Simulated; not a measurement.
# B2GdRh3, PBE: a self-consistent calculation at fixed positions

Program: an electronic-structure code (development build), plane waves with its own PAW datasets. The cell is disordered. It was generated, and needn't be a real material.

## Input

Lengths are in Å, energies in eV and positions fractional. Keys for the starting density, mixing and convergence are left out.

```yaml
crystal:
  lattice:
    - [3.987561, -0.52244, -0.173938]
    - [-0.337971, 4.703648, 0.076846]
    - [-0.215331, 0.696405, 4.721716]
  atoms:
    - { symbol: B, position: [0.026723, 0.636011, 0.643467] }
    - { symbol: B, position: [0.048202, 0.329597, 0.458062] }
    - { symbol: Gd, position: [0.197203, 0.791454, 0.120902] }
    - { symbol: Rh, position: [0.530921, 0.315834, 0.318856] }
    - { symbol: Rh, position: [0.427698, 0.389585, 0.80142] }
    - { symbol: Rh, position: [0.681162, 0.921907, 0.699262] }
kpoints:
  mp_grid: { grid: [5, 4, 4], shift: [0.5, 0.5, 0.0] }
magnetization:
  spin_polarized: false
scf:
  occupations: { method: gaussian, width: 0.016 }
  lower_state_search: "off"
hamiltonian:
  pseudopotentials: { kind: paw }
  xc: pbe
basis:
  ecutwfc: 420
```

## Result

- Free energy: -28844.8037 eV per cell, -4807.4673 eV per atom (its zero depends on the PAW datasets)
- Energy extrapolated to zero smearing: -28844.8025 eV per cell
- Valence electrons: 75
- k-points at the start of the run: 40
- Spin: not polarised

Electrons near each atom are the smooth valence density's integral over a sphere (radii in Å: B 1.15, Gd 1.40, Rh 1.40). The spheres may overlap, only waves up to 11 Å⁻¹ are summed, and the values aren't ionic charges.

| Atom | Electrons |
|---|---|
| B 1 | 2.82 |
| B 2 | 3.06 |
| Gd 3 | 16.08 |
| Rh 4 | 16.70 |
| Rh 5 | 16.63 |
| Rh 6 | 16.43 |

Long-wave Fourier components of the smooth valence density, as its integral over the cell times exp(-iG·r), in electrons:

| h k l | d, Å | Re | Im |
|---|---|---|---|
| 0 0 1 | 4.699 | 0.97 | 5.23 |
| 0 1 0 | 4.570 | -2.84 | -1.78 |
| 1 0 0 | 3.932 | -21.6 | -4.52 |
| 0 1 1 | 3.547 | -2.19 | 12.4 |
| 1 -1 0 | 3.302 | 3.45 | -8.19 |
| 1 0 -1 | 3.135 | 13.3 | -6.86 |
| 0 1 -1 | 3.059 | 0.80 | 5.60 |
| 1 -1 -1 | 2.947 | 16.7 | -18.1 |
| 1 0 1 | 2.909 | -6.28 | -17.1 |
| 1 1 0 | 2.738 | 9.94 | 23.9 |
| 1 -1 1 | 2.508 | -20.1 | 7.74 |
| 1 1 1 | 2.403 | 1.93 | -15.1 |
| 0 0 2 | 2.349 | -17.8 | -2.03 |
| 1 1 -1 | 2.330 | 13.8 | 11.5 |

This state isn't known to be the ground state.
